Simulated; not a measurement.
# Cm2O4, PBE +U: a self-consistent calculation at fixed positions

Program: an electronic-structure code (development build), plane waves with its own PAW datasets. The cell is a known structure type with other elements put in, at an estimated volume. It was generated, and needn't be a real material.

## Input

Lengths are in Å, energies in eV and positions fractional. Keys for the starting density, mixing and convergence are left out.

```yaml
crystal:
  lattice:
    - [2.69250669, 2.69250669, 0.0]
    - [-2.69250669, 2.69250669, 0.0]
    - [0.0, 0.0, 5.38501337]
  atoms:
    - { symbol: Cm, position: [0.0, 0.0, 0.0], spin: 6.0 }
    - { symbol: Cm, position: [0.5, 0.5, 0.5], spin: 6.0 }
    - { symbol: O, position: [0.5, 0.0, 0.25] }
    - { symbol: O, position: [0.0, 0.5, 0.75] }
    - { symbol: O, position: [0.5, 0.0, 0.75] }
    - { symbol: O, position: [0.0, 0.5, 0.25] }
kpoints:
  mp_grid: { grid: [5, 5, 4], shift: [0.0, 0.0, 0.0] }
magnetization:
  spin_polarized: true
scf:
  occupations: { method: fermi_dirac, width: 0.0962 }
hamiltonian:
  pseudopotentials: { kind: paw }
  xc: pbe
  hubbard:
    projectors: all-electron-ortho-atomic
    sites: [{ species: Cm, l: f, u_eff: 4.62 }]
basis:
  ecutwfc: 420
```

## Result

- Free energy: -34662.7435 eV per cell, -5777.1239 eV per atom (its zero depends on the PAW datasets)
- Energy extrapolated to zero smearing: -34662.6913 eV per cell
- Valence electrons: 60
- k-points at the start of the run: 18
- Spin: collinear
- Total spin moment of the cell: about 12.0 μB

Electrons near each atom are the smooth valence density's integral over a sphere (radii in Å: Cm 1.40, O 0.95). The spheres may overlap, only waves up to 11 Å⁻¹ are summed, and the values aren't ionic charges. The spin moments are the program's own, from other spheres that don't overlap.

| Atom | Electrons | Spin moment, μB |
|---|---|---|
| Cm 1 | 15.51 | 6.14 |
| Cm 2 | 15.51 | 6.14 |
| O 3 | 5.68 | -0.33 |
| O 4 | 5.68 | -0.33 |
| O 5 | 5.68 | -0.33 |
| O 6 | 5.68 | -0.33 |

Long-wave Fourier components of the smooth valence density, as its integral over the cell times exp(-iG·r), in electrons:

| h k l | d, Å | Re | Im |
|---|---|---|---|
| 0 1 1 | 3.109 | 19.9 | 0.00 |
| 0 1 -1 | 3.109 | 19.9 | 0.00 |
| 1 0 1 | 3.109 | 19.9 | 0.00 |
| 1 0 -1 | 3.109 | 19.9 | 0.00 |
| 1 1 0 | 2.692 | 0.23 | 0.00 |
| 1 -1 0 | 2.692 | 0.23 | 0.00 |
| 0 0 2 | 2.692 | 0.23 | 0.00 |
| 0 2 0 | 1.904 | 21.1 | 0.00 |
| 2 0 0 | 1.904 | 21.1 | 0.00 |
| 1 1 2 | 1.904 | 21.1 | 0.00 |
| 1 1 -2 | 1.904 | 21.1 | 0.00 |
| 1 -1 2 | 1.904 | 21.1 | 0.00 |
| 1 -1 -2 | 1.904 | 21.1 | 0.00 |
| 1 2 1 | 1.624 | 6.78 | 0.00 |

This state isn't known to be the ground state. An open f shell has many self-consistent states, and a run often ends in a higher one.
